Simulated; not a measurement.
# Rb2S, a composed functional: a self-consistent calculation at fixed positions

Program: an electronic-structure code (development build), plane waves with its own PAW datasets. The cell is a known structure type with other elements put in, at an estimated volume. It was generated, and needn't be a real material.

## Input

Lengths are in Å, energies in eV and positions fractional. Keys for the starting density, mixing and convergence are left out.

```yaml
crystal:
  lattice:
    - [0.0, 3.921964, 3.921964]
    - [3.921964, 0.0, 3.921964]
    - [3.921964, 3.921964, 0.0]
  atoms:
    - { symbol: Rb, position: [0.25, 0.25, 0.25] }
    - { symbol: Rb, position: [0.75, 0.75, 0.75] }
    - { symbol: S, position: [0.0, 0.0, 0.0] }
kpoints:
  mp_grid: { grid: [4, 4, 4], shift: [0.0, 0.0, 0.0] }
magnetization:
  spin_polarized: false
scf:
  occupations: { method: fermi_dirac }
  lower_state_search: "off"
hamiltonian:
  pseudopotentials: { kind: paw }
  xc: { exchange: r2scan, correlation: pbe }
basis:
  ecutwfc: 500
```

## Result

- Free energy: -7464.8760 eV per cell, -2488.2920 eV per atom (its zero depends on the PAW datasets)
- Energy extrapolated to zero smearing: -7464.8760 eV per cell
- Valence electrons: 24
- k-points at the start of the run: 8
- Spin: not polarised

Electrons near each atom are the smooth valence density's integral over a sphere (radii in Å: Rb 1.40, S 1.32). The spheres may overlap, only waves up to 11 Å⁻¹ are summed, and the values aren't ionic charges.

| Atom | Electrons |
|---|---|
| Rb 1 | 7.48 |
| Rb 2 | 7.48 |
| S 3 | 5.27 |

Long-wave Fourier components of the smooth valence density, as its integral over the cell times exp(-iG·r), in electrons:

| h k l | d, Å | Re | Im |
|---|---|---|---|
| 0 0 1 | 4.529 | 4.65 | 0.00 |
| 0 1 0 | 4.529 | 4.65 | 0.00 |
| 1 0 0 | 4.529 | 4.65 | 0.00 |
| 1 1 1 | 4.529 | 4.65 | 0.00 |
| 0 1 1 | 3.922 | -7.06 | 0.00 |
| 1 0 1 | 3.922 | -7.06 | 0.00 |
| 1 1 0 | 3.922 | -7.06 | 0.00 |
| 0 1 -1 | 2.773 | 9.72 | 0.00 |
| 1 0 -1 | 2.773 | 9.72 | 0.00 |
| 1 1 2 | 2.773 | 9.72 | 0.00 |
| 1 2 1 | 2.773 | 9.72 | 0.00 |
| 1 -1 0 | 2.773 | 9.72 | 0.00 |
| 2 1 1 | 2.773 | 9.72 | 0.00 |
| 0 1 2 | 2.365 | 1.38 | 0.00 |

This state isn't known to be the ground state.
